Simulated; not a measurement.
# MnFe2Si, PBE: a self-consistent calculation at fixed positions

Program: an electronic-structure code (development build), plane waves with its own PAW datasets. The cell is strained, with displaced atoms. It was generated, and needn't be a real material.

## Input

Lengths are in Å, energies in eV and positions fractional. Keys for the starting density, mixing and convergence are left out.

```yaml
crystal:
  lattice:
    - [0.021253, 2.703174, 2.673191]
    - [2.747689, -0.013222, 2.707665]
    - [2.728815, 2.718775, 0.005652]
  atoms:
    - { symbol: Mn, position: [0.950708, 0.991261, 0.008517] }
    - { symbol: Fe, position: [0.248318, 0.255201, 0.240996] }
    - { symbol: Fe, position: [0.81396, 0.729033, 0.709014] }
    - { symbol: Si, position: [0.465741, 0.499722, 0.537805] }
kpoints:
  mp_grid: { grid: [6, 6, 6], shift: [0.0, 0.5, 0.0] }
magnetization:
  spin_polarized: false
scf:
  occupations: { method: fermi_dirac }
  lower_state_search: "off"
hamiltonian:
  pseudopotentials: { kind: paw }
  xc: pbe
basis:
  ecutwfc: 420
```

## Result

- Free energy: -13495.2931 eV per cell, -3373.8233 eV per atom (its zero depends on the PAW datasets)
- Energy extrapolated to zero smearing: -13495.1721 eV per cell
- Valence electrons: 51
- k-points at the start of the run: 108
- Spin: not polarised

Electrons near each atom are the smooth valence density's integral over a sphere (radii in Å: Mn 1.40, Fe 1.40, Si 1.40). The spheres may overlap, only waves up to 11 Å⁻¹ are summed, and the values aren't ionic charges.

| Atom | Electrons |
|---|---|
| Mn 1 | 15.60 |
| Fe 2 | 16.78 |
| Fe 3 | 16.89 |
| Si 4 | 4.58 |

Long-wave Fourier components of the smooth valence density, as the integral over the cell of the density times exp(-iG·r), in electrons:

| h k l | d, Å | Re | Im |
|---|---|---|---|
| 0 1 0 | 3.156 | 7.51 | 0.51 |
| 1 1 1 | 3.135 | 8.39 | 3.31 |
| 0 0 1 | 3.127 | 7.13 | -0.62 |
| 1 0 0 | 3.103 | 13.7 | 2.03 |
| 0 1 1 | 2.727 | -10.3 | -4.65 |
| 1 0 1 | 2.717 | -11.2 | 3.34 |
| 1 1 0 | 2.687 | -11.3 | 6.84 |
| 1 2 1 | 1.929 | 22.7 | 3.53 |
| 1 1 2 | 1.926 | 22.7 | 4.51 |
| 1 -1 0 | 1.924 | 21.8 | -1.94 |
| 0 1 -1 | 1.921 | 23.0 | -0.96 |
| 2 1 1 | 1.901 | 20.8 | 1.25 |
| 1 0 -1 | 1.900 | 20.6 | -2.74 |
| 0 2 1 | 1.650 | 9.49 | 1.22 |

This state isn't known to be the ground state. Spin polarisation was switched off, and a magnetic state may lie much lower.
